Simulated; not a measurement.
# Tl3Lu, PBE: a self-consistent calculation at fixed positions

Program: an electronic-structure code (development build), plane waves with its own PAW datasets. The cell is a crystal's, with a point defect. It was generated, and needn't be a real material.

## Input

Lengths are in Å, energies in eV and positions fractional. Keys for the starting density, mixing and convergence are left out.

```yaml
crystal:
  lattice:
    - [4.629672, 0.006819, 0.017305]
    - [0.006819, 4.681935, -0.036694]
    - [0.017305, -0.036694, 4.732178]
  atoms:
    - { symbol: Tl, position: [0.005714, 0.985364, 0.989984] }
    - { symbol: Tl, position: [0.003778, 0.523836, 0.435892] }
    - { symbol: Lu, position: [0.516089, 0.006785, 0.477006] }
    - { symbol: Tl, position: [0.502669, 0.541828, 0.886714] }
kpoints:
  mp_grid: { grid: [4, 4, 4], shift: [0.0, 0.0, 0.5] }
magnetization:
  spin_polarized: false
scf:
  occupations: { method: fermi_dirac }
  lower_state_search: "off"
hamiltonian:
  pseudopotentials: { kind: paw }
  xc: pbe
basis:
  ecutwfc: 420
```

## Result

- Free energy: -49064.9905 eV per cell, -12266.2476 eV per atom (its zero depends on the PAW datasets)
- Energy extrapolated to zero smearing: -49064.9632 eV per cell
- Valence electrons: 64
- k-points at the start of the run: 32
- Spin: not polarised

Electrons near each atom are the smooth valence density's integral over a sphere (radii in Å: Tl 1.40, Lu 1.40). The spheres may overlap, only waves up to 11 Å⁻¹ are summed, and the values aren't ionic charges.

| Atom | Electrons |
|---|---|
| Tl 1 | 11.37 |
| Tl 2 | 11.37 |
| Lu 3 | 22.80 |
| Tl 4 | 11.40 |

Long-wave Fourier components of the smooth valence density, as its integral over the cell times exp(-iG·r), in electrons:

| h k l | d, Å | Re | Im |
|---|---|---|---|
| 0 0 1 | 4.732 | -12.5 | 0.19 |
| 0 1 0 | 4.681 | 11.4 | 4.00 |
| 1 0 0 | 4.630 | -10.9 | 1.68 |
| 0 1 -1 | 3.354 | -7.86 | 5.88 |
| 1 0 1 | 3.321 | 12.7 | -6.77 |
| 0 1 1 | 3.302 | -9.86 | -2.05 |
| 1 0 -1 | 3.297 | 12.4 | 3.11 |
| 1 1 0 | 3.297 | -10.4 | 2.20 |
| 1 -1 0 | 3.287 | -10.5 | 1.01 |
| 1 -1 1 | 2.720 | 31.0 | 9.09 |
| 1 1 -1 | 2.712 | 30.0 | -13.0 |
| 1 1 1 | 2.698 | 33.5 | 4.66 |
| 1 -1 -1 | 2.679 | 32.7 | -8.70 |
| 0 0 2 | 2.366 | 23.2 | 13.4 |

This state isn't known to be the ground state.
